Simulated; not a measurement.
# RuSe2, RPBE: a self-consistent calculation at fixed positions

Program: an electronic-structure code (development build), plane waves with its own PAW datasets. The cell is a known structure type with other elements put in, at an estimated volume. It was generated, and needn't be a real material.

## Input

Lengths are in Å, energies in eV and positions fractional. Keys for the starting density, mixing and convergence are left out.

```yaml
crystal:
  lattice:
    - [1.86036954, 3.2222547, 0.0]
    - [-1.86036954, 3.2222547, 0.0]
    - [0.0, 0.0, 4.82640482]
  atoms:
    - { symbol: Ru, position: [0.0, 0.0, 0.0] }
    - { symbol: Se, position: [0.3333, 0.3334, 0.25] }
    - { symbol: Se, position: [0.6667, 0.6666, 0.75] }
kpoints:
  mp_grid: { grid: [6, 6, 4], shift: [0.0, 0.0, 0.5] }
magnetization:
  spin_polarized: false
scf:
  occupations: { method: fermi_dirac }
  lower_state_search: "off"
hamiltonian:
  pseudopotentials: { kind: paw }
  xc: rpbe
basis:
  ecutwfc: 420
```

## Result

- Free energy: -16836.3275 eV per cell, -5612.1092 eV per atom (its zero depends on the PAW datasets)
- Energy extrapolated to zero smearing: -16836.2693 eV per cell
- Valence electrons: 48
- k-points at the start of the run: 42
- Spin: not polarised

Electrons near each atom are the smooth valence density's integral over a sphere (radii in Å: Ru 1.40, Se 1.40). The spheres may overlap, only waves up to 11 Å⁻¹ are summed, and the values aren't ionic charges.

| Atom | Electrons |
|---|---|
| Ru 1 | 15.39 |
| Se 2 | 15.16 |
| Se 3 | 15.16 |

Long-wave Fourier components of the smooth valence density, as the integral over the cell of the density times exp(-iG·r), in electrons:

| h k l | d, Å | Re | Im |
|---|---|---|---|
| 0 0 1 | 4.826 | 12.9 | 0.00 |
| 1 1 0 | 3.222 | -1.03 | 0.00 |
| 1 0 0 | 3.222 | -1.03 | 0.00 |
| 0 1 0 | 3.222 | -1.04 | 0.00 |
| 1 0 1 | 2.680 | -8.76 | 0.00 |
| 1 0 -1 | 2.680 | 25.9 | 0.00 |
| 1 1 1 | 2.680 | 25.9 | 0.00 |
| 1 1 -1 | 2.680 | -8.76 | 0.00 |
| 0 1 1 | 2.680 | -8.76 | 0.00 |
| 0 1 -1 | 2.680 | 25.9 | 0.00 |
| 0 0 2 | 2.413 | -10.9 | 0.00 |
| 1 0 2 | 1.932 | 12.9 | 0.00 |
| 1 0 -2 | 1.932 | 12.9 | 0.00 |
| 1 1 2 | 1.932 | 12.9 | 0.00 |

This state isn't known to be the ground state.
